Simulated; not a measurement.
# Ba2O6NaIr, a composed functional: a self-consistent calculation at fixed positions

Program: an electronic-structure code (development build), plane waves with its own PAW datasets. The cell is a known structure type with other elements put in, at an estimated volume. It was generated, and needn't be a real material.

## Input

Lengths are in Å, energies in eV and positions fractional. Keys for the starting density, mixing and convergence are left out.

```yaml
crystal:
  lattice:
    - [0.0, 4.19777641, 4.19777641]
    - [4.19777641, 0.0, 4.19777641]
    - [4.19777641, 4.19777641, 0.0]
  atoms:
    - { symbol: Ba, position: [0.25, 0.25, 0.25] }
    - { symbol: Ba, position: [0.75, 0.75, 0.75] }
    - { symbol: O, position: [0.7744, 0.2256, 0.2256] }
    - { symbol: O, position: [0.2256, 0.7744, 0.2256] }
    - { symbol: O, position: [0.2256, 0.7744, 0.7744] }
    - { symbol: O, position: [0.7744, 0.2256, 0.7744] }
    - { symbol: O, position: [0.2256, 0.2256, 0.7744] }
    - { symbol: O, position: [0.7744, 0.7744, 0.2256] }
    - { symbol: Na, position: [0.5, 0.5, 0.5] }
    - { symbol: Ir, position: [0.0, 0.0, 0.0] }
kpoints:
  mp_grid: { grid: [4, 4, 4], shift: [0.0, 0.0, 0.0] }
magnetization:
  spin_polarized: false
scf:
  occupations: { method: tetrahedron }
  lower_state_search: "off"
hamiltonian:
  pseudopotentials: { kind: paw }
  xc: { exchange: rpbe, correlation: pbe }
basis:
  ecutwfc: 420
```

## Result

- Free energy: -28774.0733 eV per cell, -2877.4073 eV per atom (its zero depends on the PAW datasets)
- Valence electrons: 82
- k-points at the start of the run: 8
- Spin: not polarised

Electrons near each atom are the smooth valence density's integral over a sphere (radii in Å: Ba 1.40, O 0.95, Na 1.40, Ir 1.40). The spheres may overlap, only waves up to 11 Å⁻¹ are summed, and the values aren't ionic charges.

| Atom | Electrons |
|---|---|
| Ba 1 | 7.34 |
| Ba 2 | 7.34 |
| O 3 | 5.68 |
| O 4 | 5.68 |
| O 5 | 5.68 |
| O 6 | 5.68 |
| O 7 | 5.68 |
| O 8 | 5.68 |
| Na 9 | 8.54 |
| Ir 10 | 17.20 |

Long-wave Fourier components of the smooth valence density, as its integral over the cell times exp(-iG·r), in electrons:

| h k l | d, Å | Re | Im |
|---|---|---|---|
| 0 0 1 | 4.847 | 10.4 | 0.00 |
| 0 1 0 | 4.847 | 10.4 | 0.00 |
| 1 0 0 | 4.847 | 10.4 | 0.00 |
| 1 1 1 | 4.847 | 10.4 | 0.00 |
| 0 1 1 | 4.198 | 19.9 | 0.00 |
| 1 0 1 | 4.198 | 19.9 | 0.00 |
| 1 1 0 | 4.198 | 19.9 | 0.00 |
| 0 1 -1 | 2.968 | 14.7 | 0.00 |
| 1 0 -1 | 2.968 | 14.7 | 0.00 |
| 1 1 2 | 2.968 | 14.7 | 0.00 |
| 1 2 1 | 2.968 | 14.7 | 0.00 |
| 1 -1 0 | 2.968 | 14.7 | 0.00 |
| 2 1 1 | 2.968 | 14.7 | 0.00 |
| 0 1 2 | 2.531 | 0.73 | 0.00 |

This state isn't known to be the ground state.
